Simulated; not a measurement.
# Li4Co2Sn2S8, a composed functional: a self-consistent calculation at fixed positions

Program: an electronic-structure code (development build), plane waves with its own PAW datasets. The cell is a slab in vacuum. It was generated, and needn't be a real material.

## Input

Lengths are in Å, energies in eV and positions fractional. Keys for the starting density, mixing and convergence are left out.

```yaml
crystal:
  lattice:
    - [7.86042, 0.0, 0.0]
    - [-0.058539, 6.139088, 0.0]
    - [0.0, 0.0, 21.74348276]
  atoms:
    - { symbol: Li, position: [0.449794, 0.300135, 0.55391462] }
    - { symbol: Li, position: [0.944637, 0.796965, 0.4504907] }
    - { symbol: Li, position: [0.203363, 0.310936, 0.39749199] }
    - { symbol: Li, position: [0.706667, 0.818404, 0.60403357] }
    - { symbol: Co, position: [0.218201, 0.800428, 0.60298627], spin: 3.0 }
    - { symbol: Co, position: [0.710385, 0.31523, 0.39836346], spin: -3.0 }
    - { symbol: Sn, position: [0.951933, 0.297435, 0.55295875] }
    - { symbol: Sn, position: [0.455993, 0.797901, 0.44544408] }
    - { symbol: S, position: [0.202608, 0.432663, 0.60209114] }
    - { symbol: S, position: [0.702474, 0.936525, 0.39738393] }
    - { symbol: S, position: [0.961869, 0.932944, 0.55878221] }
    - { symbol: S, position: [0.455705, 0.425992, 0.4448111] }
    - { symbol: S, position: [0.953244, 0.404952, 0.44741401] }
    - { symbol: S, position: [0.447053, 0.934502, 0.55078742] }
    - { symbol: S, position: [0.706909, 0.423837, 0.60907827] }
    - { symbol: S, position: [0.216831, 0.930794, 0.39092174] }
kpoints:
  mp_grid: { grid: [3, 3, 1], shift: [0.5, 0.0, 0.0] }
magnetization:
  spin_polarized: true
scf:
  occupations: { method: fermi_dirac }
hamiltonian:
  pseudopotentials: { kind: paw }
  xc:
    exchange: { pbe: { weight: 1.0, kappa: 0.486, mu: 0.2061 } }
    correlation: lyp
efield:
  axis: 3
  dipole_correction: true
basis:
  ecutwfc: 420
```

## Result

- Free energy: -30232.2527 eV per cell, -1889.5158 eV per atom (its zero depends on the PAW datasets)
- Energy extrapolated to zero smearing: -30232.1738 eV per cell
- Valence electrons: 122
- k-points at the start of the run: 5
- Spin: collinear
- Total spin moment of the cell: about 0.0 μB

Electrons near each atom are the smooth valence density's integral over a sphere (radii in Å: Li 1.40, Co 1.39, Sn 1.40, S 1.32). The spheres may overlap, only waves up to 11 Å⁻¹ are summed, and the values aren't ionic charges. The spin moments are the program's own, from other spheres that don't overlap.

| Atom | Electrons | Spin moment, μB |
|---|---|---|
| Li 1 | 3.02 | 0.01 |
| Li 2 | 2.81 | -0.01 |
| Li 3 | 2.89 | -0.01 |
| Li 4 | 2.76 | 0.01 |
| Co 5 | 16.29 | 2.18 |
| Co 6 | 16.28 | -2.16 |
| Sn 7 | 12.54 | 0.00 |
| Sn 8 | 12.52 | 0.00 |
| S 9 | 5.36 | 0.12 |
| S 10 | 5.35 | -0.12 |
| S 11 | 5.48 | 0.07 |
| S 12 | 5.45 | -0.07 |
| S 13 | 5.44 | -0.09 |
| S 14 | 5.41 | 0.10 |
| S 15 | 5.27 | 0.02 |
| S 16 | 5.30 | -0.02 |

Long-wave Fourier components of the smooth valence density, as its integral over the cell times exp(-iG·r), in electrons:

| h k l | d, Å | Re | Im |
|---|---|---|---|
| 0 0 1 | 21.744 | -104 | 0.13 |
| 0 0 2 | 10.872 | 58.9 | -0.09 |
| 1 0 0 | 7.860 | -1.06 | -0.27 |
| 1 0 1 | 7.392 | 14.1 | 10.5 |
| 1 0 -1 | 7.392 | -12.4 | -10.2 |
| 0 0 3 | 7.248 | -5.35 | -0.14 |
| 1 0 2 | 6.370 | -21.2 | -17.7 |
| 1 0 -2 | 6.370 | 20.6 | 18.0 |
| 0 1 0 | 6.139 | -0.54 | -0.85 |
| 0 1 1 | 5.908 | -8.24 | 0.39 |
| 0 1 -1 | 5.908 | 9.11 | 1.46 |
| 0 0 4 | 5.436 | -36.2 | 0.47 |
| 0 1 2 | 5.346 | 12.4 | -1.76 |
| 0 1 -2 | 5.346 | -12.7 | -0.35 |

This state isn't known to be the ground state.
